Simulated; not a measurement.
# PbNCa3, a composed functional: a self-consistent calculation at fixed positions

Program: an electronic-structure code (development build), plane waves with its own PAW datasets. The cell is a slab in vacuum. It was generated, and needn't be a real material.

## Input

Lengths are in Å, energies in eV and positions fractional. Keys for the starting density, mixing and convergence are left out.

```yaml
crystal:
  lattice:
    - [5.034429, 0.0, 0.0]
    - [0.053378, -5.057798, 0.0]
    - [0.0, 0.0, 14.5083]
  atoms:
    - { symbol: Pb, position: [0.471332, 0.513719, 0.070125] }
    - { symbol: "N", position: [0.909494, 0.950413, 0.249699] }
    - { symbol: Ca, position: [0.527096, 0.995911, 0.075823] }
    - { symbol: Ca, position: [0.984792, 0.481019, 0.073089] }
    - { symbol: Ca, position: [0.456234, 0.494752, 0.263008] }
kpoints:
  mp_grid: { grid: [4, 4, 1], shift: [0.5, 0.0, 0.0] }
magnetization:
  spin_polarized: false
scf:
  occupations: { method: fermi_dirac, width: 0.0129 }
  lower_state_search: "off"
hamiltonian:
  pseudopotentials: { kind: paw }
  xc: { exchange: r2scan, correlation: pbe }
basis:
  ecutwfc: 500
```

## Result

- Free energy: -17760.7350 eV per cell, -3552.1470 eV per atom (its zero depends on the PAW datasets)
- Energy extrapolated to zero smearing: -17760.7348 eV per cell
- Valence electrons: 49
- k-points at the start of the run: 8
- Spin: not polarised

Electrons near each atom are the smooth valence density's integral over a sphere (radii in Å: Pb 1.40, N 1.02, Ca 1.40). The spheres may overlap, only waves up to 11 Å⁻¹ are summed, and the values aren't ionic charges.

| Atom | Electrons |
|---|---|
| Pb 1 | 12.74 |
| N 2 | 4.27 |
| Ca 3 | 8.73 |
| Ca 4 | 8.75 |
| Ca 5 | 8.30 |

Long-wave Fourier components of the smooth valence density, as its integral over the cell times exp(-iG·r), in electrons:

| h k l | d, Å | Re | Im |
|---|---|---|---|
| 0 0 1 | 14.508 | 28.8 | -29.1 |
| 0 0 2 | 7.254 | 4.73 | -22.5 |
| 0 1 0 | 5.058 | -14.2 | 1.49 |
| 1 0 0 | 5.034 | -14.3 | 0.46 |
| 0 0 3 | 4.836 | 6.71 | -13.7 |
| 0 1 1 | 4.776 | -8.20 | 7.61 |
| 0 1 -1 | 4.776 | -10.8 | -7.11 |
| 1 0 1 | 4.756 | -8.67 | 7.79 |
| 1 0 -1 | 4.756 | -9.85 | -7.68 |
| 0 1 2 | 4.149 | -3.77 | 5.61 |
| 0 1 -2 | 4.149 | -4.12 | -7.49 |
| 1 0 2 | 4.136 | -2.88 | 6.15 |
| 1 0 -2 | 4.136 | -3.65 | -7.37 |
| 0 0 4 | 3.627 | 4.33 | -23.2 |

This state isn't known to be the ground state.
